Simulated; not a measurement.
# Fe2Cr4Pt8, PBE: a self-consistent calculation at fixed positions

Program: an electronic-structure code (development build), plane waves with its own PAW datasets. The cell is disordered. It was generated, and needn't be a real material.

## Input

Lengths are in Å, energies in eV and positions fractional. Keys for the starting density, mixing and convergence are left out.

```yaml
crystal:
  lattice:
    - [6.026549, -1.243751, 1.03971]
    - [-0.107167, 5.613561, 2.054935]
    - [0.177385, 0.614322, 6.865147]
  atoms:
    - { symbol: Fe, position: [0.412446, 0.855617, 0.244428] }
    - { symbol: Fe, position: [0.015618, 0.013789, 0.018189] }
    - { symbol: Cr, position: [0.819229, 0.296851, 0.54797] }
    - { symbol: Cr, position: [0.322737, 0.28118, 0.081755] }
    - { symbol: Cr, position: [0.701887, 0.617842, 0.219717] }
    - { symbol: Cr, position: [0.381112, 0.224866, 0.729786] }
    - { symbol: Pt, position: [0.58309, 0.8653, 0.865861] }
    - { symbol: Pt, position: [0.170749, 0.639822, 0.093662] }
    - { symbol: Pt, position: [0.504705, 0.149355, 0.40253] }
    - { symbol: Pt, position: [0.791398, 0.89715, 0.401157] }
    - { symbol: Pt, position: [0.683669, 0.519828, 0.772363] }
    - { symbol: Pt, position: [0.103928, 0.55286, 0.663886] }
    - { symbol: Pt, position: [0.857566, 0.333469, 0.083672] }
    - { symbol: Pt, position: [0.086688, 0.007308, 0.576394] }
kpoints:
  mp_grid: { grid: [3, 4, 3], shift: [0.5, 0.5, 0.0] }
magnetization:
  spin_polarized: false
scf:
  occupations: { method: fermi_dirac }
  lower_state_search: "off"
hamiltonian:
  pseudopotentials: { kind: paw }
  xc: pbe
basis:
  ecutwfc: 420
```

## Result

- Free energy: -122648.1333 eV per cell, -8760.5809 eV per atom (its zero depends on the PAW datasets)
- Energy extrapolated to zero smearing: -122647.7414 eV per cell
- Valence electrons: 232
- k-points at the start of the run: 18
- Spin: not polarised

Electrons near each atom are the smooth valence density's integral over a sphere (radii in Å: Fe 1.40, Cr 1.40, Pt 1.40). The spheres may overlap, only waves up to 11 Å⁻¹ are summed, and the values aren't ionic charges.

| Atom | Electrons |
|---|---|
| Fe 1 | 15.71 |
| Fe 2 | 15.86 |
| Cr 3 | 13.49 |
| Cr 4 | 13.44 |
| Cr 5 | 13.60 |
| Cr 6 | 13.50 |
| Pt 7 | 17.10 |
| Pt 8 | 17.12 |
| Pt 9 | 17.41 |
| Pt 10 | 17.34 |
| Pt 11 | 17.36 |
| Pt 12 | 17.00 |
| Pt 13 | 17.41 |
| Pt 14 | 17.09 |

Long-wave Fourier components of the smooth valence density, as its integral over the cell times exp(-iG·r), in electrons:

| h k l | d, Å | Re | Im |
|---|---|---|---|
| 0 0 1 | 6.020 | 6.36 | -5.26 |
| 1 0 0 | 5.955 | 0.58 | 13.0 |
| 0 1 1 | 5.372 | -6.98 | -5.47 |
| 0 1 0 | 5.242 | 9.57 | -4.30 |
| 1 0 1 | 4.932 | 3.43 | -5.24 |
| 1 -1 0 | 4.530 | -5.20 | -10.2 |
| 1 -1 -1 | 4.027 | -4.19 | 1.70 |
| 1 1 1 | 3.952 | 1.80 | -17.9 |
| 1 0 -1 | 3.767 | -1.40 | -18.2 |
| 1 1 0 | 3.526 | -9.43 | -8.90 |
| 0 1 2 | 3.369 | 10.5 | 7.57 |
| 1 -1 1 | 3.316 | 12.4 | 20.7 |
| 0 1 -1 | 3.274 | -25.1 | 19.6 |
| 1 1 2 | 3.119 | 21.8 | -8.26 |

This state isn't known to be the ground state.
